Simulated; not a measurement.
# Ca2Ti2As2, a composed functional: a self-consistent calculation at fixed positions

Program: an electronic-structure code (development build), plane waves with its own PAW datasets. The cell is a known structure type with other elements put in, at an estimated volume. It was generated, and needn't be a real material.

## Input

Lengths are in Å, energies in eV and positions fractional. Keys for the starting density, mixing and convergence are left out.

```yaml
crystal:
  lattice:
    - [0.0, 3.945118, 0.0]
    - [3.945118, 0.0, 0.0]
    - [1.972559, 1.972559, -7.698223]
  atoms:
    - { symbol: Ca, position: [0.32097, 0.32097, 0.35806] }
    - { symbol: Ca, position: [0.67903, 0.67903, 0.64194] }
    - { symbol: Ti, position: [0.5, 0.0, 0.0] }
    - { symbol: Ti, position: [0.0, 0.5, 0.0] }
    - { symbol: As, position: [0.13029, 0.13029, 0.73942] }
    - { symbol: As, position: [0.86971, 0.86971, 0.26058] }
kpoints:
  mp_grid: { grid: [5, 5, 3], shift: [0.0, 0.0, 0.0] }
magnetization:
  spin_polarized: false
scf:
  occupations: { method: gaussian, width: 0.119 }
  lower_state_search: "off"
hamiltonian:
  pseudopotentials: { kind: paw }
  xc: { exchange: b88, correlation: pbe }
basis:
  ecutwfc: 420
```

## Result

- Free energy: -18391.9760 eV per cell, -3065.3293 eV per atom (its zero depends on the PAW datasets)
- Energy extrapolated to zero smearing: -18391.9609 eV per cell
- Valence electrons: 74
- k-points at the start of the run: 24
- Spin: not polarised

Electrons near each atom are the smooth valence density's integral over a sphere (radii in Å: Ca 1.40, Ti 1.40, As 1.40). The spheres may overlap, only waves up to 11 Å⁻¹ are summed, and the values aren't ionic charges.

| Atom | Electrons |
|---|---|
| Ca 1 | 8.62 |
| Ca 2 | 8.62 |
| Ti 3 | 10.88 |
| Ti 4 | 10.88 |
| As 5 | 14.28 |
| As 6 | 14.28 |

Long-wave Fourier components of the smooth valence density, as its integral over the cell times exp(-iG·r), in electrons:

| h k l | d, Å | Re | Im |
|---|---|---|---|
| 0 0 1 | 7.698 | 8.97 | 0.00 |
| 0 0 2 | 3.849 | -8.70 | 0.00 |
| 0 1 0 | 3.822 | 9.92 | 0.00 |
| 0 1 1 | 3.822 | 9.92 | 0.00 |
| 1 0 0 | 3.822 | 9.92 | 0.00 |
| 1 0 1 | 3.822 | 9.92 | 0.00 |
| 0 1 2 | 3.128 | -4.87 | 0.00 |
| 0 1 -1 | 3.128 | -4.86 | 0.00 |
| 1 0 2 | 3.128 | -4.87 | 0.00 |
| 1 0 -1 | 3.128 | -4.86 | 0.00 |
| 1 1 1 | 2.790 | 16.2 | 0.00 |
| 1 -1 0 | 2.790 | 16.2 | 0.00 |
| 1 1 0 | 2.623 | -20.4 | 0.00 |
| 1 1 2 | 2.623 | -20.4 | 0.00 |

This state isn't known to be the ground state.
